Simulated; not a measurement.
# Fe2As4, r2SCAN: a self-consistent calculation at fixed positions

Program: an electronic-structure code (development build), plane waves with its own PAW datasets. The cell is strained, with displaced atoms. It was generated, and needn't be a real material.

## Input

Lengths are in Å, energies in eV and positions fractional. Keys for the starting density, mixing and convergence are left out.

```yaml
crystal:
  lattice:
    - [5.209455, -0.026278, 0.039526]
    - [-0.029668, 5.767751, -0.050927]
    - [0.021493, -0.024529, 2.788842]
  atoms:
    - { symbol: Fe, position: [0.01012, 0.023035, 0.008803] }
    - { symbol: Fe, position: [0.485159, 0.503415, 0.497132] }
    - { symbol: As, position: [0.18154, 0.357717, 0.990766] }
    - { symbol: As, position: [0.806254, 0.660591, 0.005999] }
    - { symbol: As, position: [0.708286, 0.144498, 0.460554] }
    - { symbol: As, position: [0.306286, 0.865135, 0.506816] }
kpoints:
  mp_grid: { grid: [4, 3, 6], shift: [0.5, 0.5, 0.0] }
magnetization:
  spin_polarized: false
scf:
  occupations: { method: fermi_dirac }
  lower_state_search: "off"
hamiltonian:
  pseudopotentials: { kind: paw }
  xc: r2scan
basis:
  ecutwfc: 500
```

## Result

- Free energy: -28429.8645 eV per cell, -4738.3107 eV per atom (its zero depends on the PAW datasets)
- Energy extrapolated to zero smearing: -28429.8504 eV per cell
- Valence electrons: 92
- k-points at the start of the run: 36
- Spin: not polarised

Electrons near each atom are the smooth valence density's integral over a sphere (radii in Å: Fe 1.40, As 1.40). The spheres may overlap, only waves up to 11 Å⁻¹ are summed, and the values aren't ionic charges.

| Atom | Electrons |
|---|---|
| Fe 1 | 17.05 |
| Fe 2 | 16.57 |
| As 3 | 14.63 |
| As 4 | 14.35 |
| As 5 | 14.53 |
| As 6 | 14.46 |

Long-wave Fourier components of the smooth valence density, as its integral over the cell times exp(-iG·r), in electrons:

| h k l | d, Å | Re | Im |
|---|---|---|---|
| 0 1 0 | 5.767 | 1.40 | -1.43 |
| 1 0 0 | 5.209 | 2.06 | -1.51 |
| 1 -1 0 | 3.885 | 16.7 | 4.06 |
| 1 1 0 | 3.846 | 15.6 | -2.26 |
| 0 2 0 | 2.883 | 12.1 | -2.78 |
| 0 0 1 | 2.788 | 0.29 | -2.57 |
| 2 0 0 | 2.604 | -6.83 | 1.01 |
| 1 -2 0 | 2.533 | -33.2 | -1.99 |
| 0 1 -1 | 2.528 | 0.46 | 0.63 |
| 1 2 0 | 2.512 | 29.9 | -6.93 |
| 0 1 1 | 2.493 | -2.30 | -2.59 |
| 1 0 1 | 2.474 | 35.4 | 0.71 |
| 1 0 -1 | 2.443 | 28.8 | 0.44 |
| 2 -1 0 | 2.382 | 15.4 | 0.45 |

This state isn't known to be the ground state.
